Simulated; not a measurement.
# Ni2Cl4, r2SCAN: a self-consistent calculation at fixed positions

Program: an electronic-structure code (development build), plane waves with its own PAW datasets. The cell is a known structure type with other elements put in, at an estimated volume. It was generated, and needn't be a real material.

## Input

Lengths are in Å, energies in eV and positions fractional. Keys for the starting density, mixing and convergence are left out.

```yaml
crystal:
  lattice:
    - [5.55878934, 0.0, 0.0]
    - [0.0, 5.55878934, 0.0]
    - [0.0, 0.0, 3.65407949]
  atoms:
    - { symbol: Ni, position: [0.0, 0.0, 0.0], spin: 2.0 }
    - { symbol: Ni, position: [0.5, 0.5, 0.5], spin: -2.0 }
    - { symbol: Cl, position: [0.304, 0.304, 0.0] }
    - { symbol: Cl, position: [0.696, 0.696, 0.0] }
    - { symbol: Cl, position: [0.804, 0.196, 0.5] }
    - { symbol: Cl, position: [0.196, 0.804, 0.5] }
kpoints:
  mp_grid: { grid: [3, 3, 5], shift: [0.0, 0.0, 0.0] }
magnetization:
  spin_polarized: true
scf:
  occupations: { method: gaussian, width: 0.0171 }
hamiltonian:
  pseudopotentials: { kind: paw }
  xc: r2scan
basis:
  ecutwfc: 500
```

## Result

- Free energy: -16030.6314 eV per cell, -2671.7719 eV per atom (its zero depends on the PAW datasets)
- Energy extrapolated to zero smearing: -16030.6314 eV per cell
- Valence electrons: 64
- k-points at the start of the run: 12
- Spin: collinear
- Total spin moment of the cell: about 0.0 μB

Electrons near each atom are the smooth valence density's integral over a sphere (radii in Å: Ni 1.38, Cl 1.28). The spheres may overlap, only waves up to 11 Å⁻¹ are summed, and the values aren't ionic charges. The spin moments are the program's own, from other spheres that don't overlap.

| Atom | Electrons | Spin moment, μB |
|---|---|---|
| Ni 1 | 17.30 | 1.56 |
| Ni 2 | 17.30 | -1.56 |
| Cl 3 | 6.30 | -0.05 |
| Cl 4 | 6.30 | -0.05 |
| Cl 5 | 6.30 | 0.05 |
| Cl 6 | 6.30 | 0.05 |

Long-wave Fourier components of the smooth valence density, as its integral over the cell times exp(-iG·r), in electrons:

| h k l | d, Å | Re | Im |
|---|---|---|---|
| 1 1 0 | 3.931 | 31.7 | 0.00 |
| 1 -1 0 | 3.931 | 31.7 | 0.00 |
| 0 1 1 | 3.053 | 22.3 | 0.00 |
| 0 1 -1 | 3.053 | 22.3 | 0.00 |
| 1 0 1 | 3.053 | 22.3 | 0.00 |
| 1 0 -1 | 3.053 | 22.3 | 0.00 |
| 0 2 0 | 2.779 | 16.3 | 0.00 |
| 2 0 0 | 2.779 | 16.3 | 0.00 |
| 1 1 1 | 2.676 | -10.4 | 0.00 |
| 1 1 -1 | 2.676 | -10.4 | 0.00 |
| 1 -1 1 | 2.676 | 10.4 | 0.00 |
| 1 -1 -1 | 2.676 | 10.4 | 0.00 |
| 1 2 0 | 2.486 | 6.03 | 0.00 |
| 1 -2 0 | 2.486 | -6.03 | 0.00 |

This state isn't known to be the ground state.
